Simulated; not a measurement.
# O, r2SCAN: a self-consistent calculation at fixed positions

Program: an electronic-structure code (development build), plane waves with its own PAW datasets. The system is an isolated atom, molecule or cluster in a periodic box.

## Input

Lengths are in Å, energies in eV and positions fractional. Keys for the starting density, mixing and convergence are left out.

```yaml
crystal:
  lattice:
    - [9.761517, 0.0, 0.0]
    - [0.0, 9.019476, 0.0]
    - [0.0, 0.0, 8.449369]
  atoms:
    - { symbol: O, position: [0.804086, 0.821304, 0.588765] }
kpoints:
  mp_grid: { grid: [1, 1, 1], shift: [0.0, 0.0, 0.0] }
magnetization:
  spin_polarized: false
scf:
  occupations: { method: fermi_dirac, width: 0.0795 }
  lower_state_search: "off"
hamiltonian:
  pseudopotentials: { kind: paw }
  xc: r2scan
basis:
  ecutwfc: 500
```

## Result

- Free energy: -560.5659 eV per cell, -560.5659 eV per atom (its zero depends on the PAW datasets)
- Energy extrapolated to zero smearing: -560.4141 eV per cell
- Valence electrons: 6
- k-points at the start of the run: 1
- Spin: not polarised

Electrons near each atom are the smooth valence density's integral over a sphere (radii in Å: O 0.95). The spheres may overlap, only waves up to 11 Å⁻¹ are summed, and the values aren't ionic charges.

| Atom | Electrons |
|---|---|
| O 1 | 5.02 |

Long-wave Fourier components of the smooth valence density, as its integral over the cell times exp(-iG·r), in electrons:

| h k l | d, Å | Re | Im |
|---|---|---|---|
| 1 0 0 | 9.761 | 1.93 | 5.45 |
| 0 1 0 | 9.020 | 2.49 | 5.18 |
| 0 0 1 | 8.449 | -4.85 | 3.02 |
| 1 1 0 | 6.625 | -3.91 | 3.93 |
| 1 -1 0 | 6.625 | 5.51 | 0.60 |
| 1 0 1 | 6.388 | -4.31 | -3.44 |
| 1 0 -1 | 6.388 | 1.19 | -5.38 |
| 0 1 1 | 6.166 | -4.63 | -2.93 |
| 0 1 -1 | 6.166 | 0.60 | -5.44 |
| 1 1 1 | 5.213 | 1.18 | -5.15 |
| 1 1 -1 | 5.213 | 5.15 | -1.21 |
| 1 -1 1 | 5.213 | -4.76 | 2.30 |
| 1 -1 -1 | 5.213 | -4.16 | -3.27 |
| 2 0 0 | 4.881 | -4.04 | 3.27 |

This state isn't known to be the ground state.
